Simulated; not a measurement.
# TmMg, PBE: a self-consistent calculation at fixed positions

Program: an electronic-structure code (development build), plane waves with its own PAW datasets. The cell matches entry 1522292 of the Crystallography Open Database, at 0.973 times its volume per atom.

## Input

Lengths are in Å, energies in eV and positions fractional. Keys for the starting density, mixing and convergence are left out.

```yaml
crystal:
  lattice:
    - [3.673066, 0.0, 0.0]
    - [0.0, 3.673066, 0.0]
    - [0.0, 0.0, 3.673066]
  atoms:
    - { symbol: Tm, position: [0.5, 0.5, 0.5] }
    - { symbol: Mg, position: [0.0, 0.0, 0.0] }
kpoints:
  mp_grid: { grid: [5, 5, 5], shift: [0.0, 0.0, 0.0] }
magnetization:
  spin_polarized: false
scf:
  occupations: { method: fermi_dirac }
  lower_state_search: "off"
hamiltonian:
  pseudopotentials: { kind: paw }
  xc: pbe
basis:
  ecutwfc: 420
```

## Result

- Free energy: -14835.3393 eV per cell, -7417.6697 eV per atom (its zero depends on the PAW datasets)
- Energy extrapolated to zero smearing: -14835.1549 eV per cell
- Valence electrons: 33
- k-points at the start of the run: 10
- Spin: not polarised

Electrons near each atom are the smooth valence density's integral over a sphere (radii in Å: Tm 1.40, Mg 1.40). The spheres may overlap, only waves up to 11 Å⁻¹ are summed, and the values aren't ionic charges.

| Atom | Electrons |
|---|---|
| Tm 1 | 20.93 |
| Mg 2 | 9.01 |

Long-wave Fourier components of the smooth valence density, as its integral over the cell times exp(-iG·r), in electrons:

| h k l | d, Å | Re | Im |
|---|---|---|---|
| 0 0 1 | 3.673 | -9.70 | 0.00 |
| 0 1 0 | 3.673 | -9.70 | 0.00 |
| 1 0 0 | 3.673 | -9.70 | 0.00 |
| 0 1 1 | 2.597 | 21.0 | 0.00 |
| 0 1 -1 | 2.597 | 21.0 | 0.00 |
| 1 0 1 | 2.597 | 21.0 | 0.00 |
| 1 0 -1 | 2.597 | 21.0 | 0.00 |
| 1 1 0 | 2.597 | 21.0 | 0.00 |
| 1 -1 0 | 2.597 | 21.0 | 0.00 |
| 1 1 1 | 2.121 | -6.48 | 0.00 |
| 1 1 -1 | 2.121 | -6.48 | 0.00 |
| 1 -1 1 | 2.121 | -6.48 | 0.00 |
| 1 -1 -1 | 2.121 | -6.48 | 0.00 |
| 0 0 2 | 1.837 | 16.1 | 0.00 |

This state isn't known to be the ground state.
